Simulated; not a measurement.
# O6Cr2K2, PBE: a self-consistent calculation at fixed positions

Program: an electronic-structure code (development build), plane waves with its own PAW datasets. The cell is a known structure type with other elements put in, then strained and with its atoms displaced. It was generated, and needn't be a real material.

## Input

Lengths are in Å, energies in eV and positions fractional. Keys for the starting density, mixing and convergence are left out.

```yaml
crystal:
  lattice:
    - [-0.248939, 5.461865, -0.065532]
    - [2.767748, 2.744463, 4.195718]
    - [2.511423, 2.824457, -4.087096]
  atoms:
    - { symbol: O, position: [0.045162, 0.183209, 0.144918] }
    - { symbol: O, position: [0.060001, 0.734071, 0.706286] }
    - { symbol: O, position: [0.588671, 0.208371, 0.717971] }
    - { symbol: O, position: [0.486676, 0.775727, 0.244247] }
    - { symbol: O, position: [0.451021, 0.303423, 0.31169] }
    - { symbol: O, position: [0.602501, 0.72843, 0.685135] }
    - { symbol: Cr, position: [0.533839, 0.453114, 0.494008] }
    - { symbol: K, position: [0.002119, 0.254286, 0.750982] }
    - { symbol: K, position: [0.0125, 0.764993, 0.293438] }
    - { symbol: Cr, position: [0.431494, 0.008543, 0.04228] }
kpoints:
  mp_grid: { grid: [5, 4, 4], shift: [0.0, 0.0, 0.0] }
magnetization:
  spin_polarized: false
scf:
  occupations: { method: fermi_dirac }
  lower_state_search: "off"
hamiltonian:
  pseudopotentials: { kind: paw }
  xc: pbe
basis:
  ecutwfc: 420
```

## Result

- Free energy: -13234.1082 eV per cell, -1323.4108 eV per atom (its zero depends on the PAW datasets)
- Energy extrapolated to zero smearing: -13233.9715 eV per cell
- Valence electrons: 82
- k-points at the start of the run: 42
- Spin: not polarised

Electrons near each atom are the smooth valence density's integral over a sphere (radii in Å: O 0.95, Cr 1.40, K 1.40). The spheres may overlap, only waves up to 11 Å⁻¹ are summed, and the values aren't ionic charges.

| Atom | Electrons |
|---|---|
| O 1 | 5.77 |
| O 2 | 5.51 |
| O 3 | 5.55 |
| O 4 | 5.56 |
| O 5 | 5.71 |
| O 6 | 5.56 |
| Cr 7 | 14.60 |
| K 8 | 7.98 |
| K 9 | 8.05 |
| Cr 10 | 14.67 |

Long-wave Fourier components of the smooth valence density, as its integral over the cell times exp(-iG·r), in electrons:

| h k l | d, Å | Re | Im |
|---|---|---|---|
| 0 1 0 | 4.727 | 2.37 | -2.98 |
| 1 0 1 | 4.605 | -3.04 | -2.66 |
| 1 1 0 | 4.515 | 2.55 | -2.93 |
| 0 0 1 | 4.465 | -5.33 | -2.14 |
| 0 1 -1 | 4.135 | 18.3 | 1.56 |
| 1 0 0 | 3.933 | -16.2 | -2.33 |
| 1 1 1 | 3.835 | -18.1 | -10.8 |
| 1 -1 1 | 2.938 | -18.5 | 1.44 |
| 1 2 0 | 2.852 | -17.4 | -10.4 |
| 1 0 2 | 2.774 | -15.9 | -0.57 |
| 1 1 -1 | 2.769 | -16.4 | -11.0 |
| 0 1 1 | 2.760 | 20.8 | -5.04 |
| 2 1 1 | 2.732 | 17.3 | 1.66 |
| 0 2 -1 | 2.529 | -0.57 | -2.75 |

This state isn't known to be the ground state.
